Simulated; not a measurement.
# YMn, a composed functional: a self-consistent calculation at fixed positions

Program: an electronic-structure code (development build), plane waves with its own PAW datasets. The cell is a known structure type with other elements put in, then strained and with its atoms displaced. It was generated, and needn't be a real material.

## Input

Lengths are in Å, energies in eV and positions fractional. Keys for the starting density, mixing and convergence are left out.

```yaml
crystal:
  lattice:
    - [3.633609, 0.077775, -0.112119]
    - [0.077775, 3.484057, -0.032545]
    - [-0.112119, -0.032545, 3.377671]
  atoms:
    - { symbol: "Y", position: [0.528922, 0.466041, 0.567686] }
    - { symbol: Mn, position: [0.990433, 0.987782, 0.016578] }
kpoints:
  mp_grid: { grid: [5, 5, 5], shift: [0.5, 0.5, 0.0] }
magnetization:
  spin_polarized: false
scf:
  occupations: { method: fermi_dirac }
  lower_state_search: "off"
hamiltonian:
  pseudopotentials: { kind: paw }
  xc: { exchange: r2scan, correlation: pbesol }
basis:
  ecutwfc: 500
```

## Result

- Free energy: -7772.2447 eV per cell, -3886.1224 eV per atom (its zero depends on the PAW datasets)
- Energy extrapolated to zero smearing: -7772.1511 eV per cell
- Valence electrons: 26
- k-points at the start of the run: 63
- Spin: not polarised

Electrons near each atom are the smooth valence density's integral over a sphere (radii in Å: Y 1.40, Mn 1.40). The spheres may overlap, only waves up to 11 Å⁻¹ are summed, and the values aren't ionic charges.

| Atom | Electrons |
|---|---|
| Y 1 | 8.98 |
| Mn 2 | 14.28 |

Long-wave Fourier components of the smooth valence density, as its integral over the cell times exp(-iG·r), in electrons:

| h k l | d, Å | Re | Im |
|---|---|---|---|
| 1 0 0 | 3.625 | 5.27 | 1.88 |
| 0 1 0 | 3.481 | 5.31 | -0.45 |
| 0 0 1 | 3.372 | 5.68 | 1.32 |
| 1 1 0 | 2.567 | 13.5 | 1.42 |
| 1 0 -1 | 2.551 | 13.3 | 2.56 |
| 1 -1 0 | 2.459 | 12.7 | -1.67 |
| 0 1 -1 | 2.443 | 12.0 | 3.98 |
| 0 1 1 | 2.402 | 12.7 | -1.06 |
| 1 0 1 | 2.395 | 12.0 | -2.58 |
| 1 1 -1 | 2.101 | 4.75 | 0.47 |
| 1 -1 -1 | 2.017 | 4.57 | 0.56 |
| 1 1 1 | 1.988 | 4.78 | 1.32 |
| 1 -1 1 | 1.958 | 5.33 | 1.13 |
| 2 0 0 | 1.813 | 8.78 | 0.00 |

This state isn't known to be the ground state.
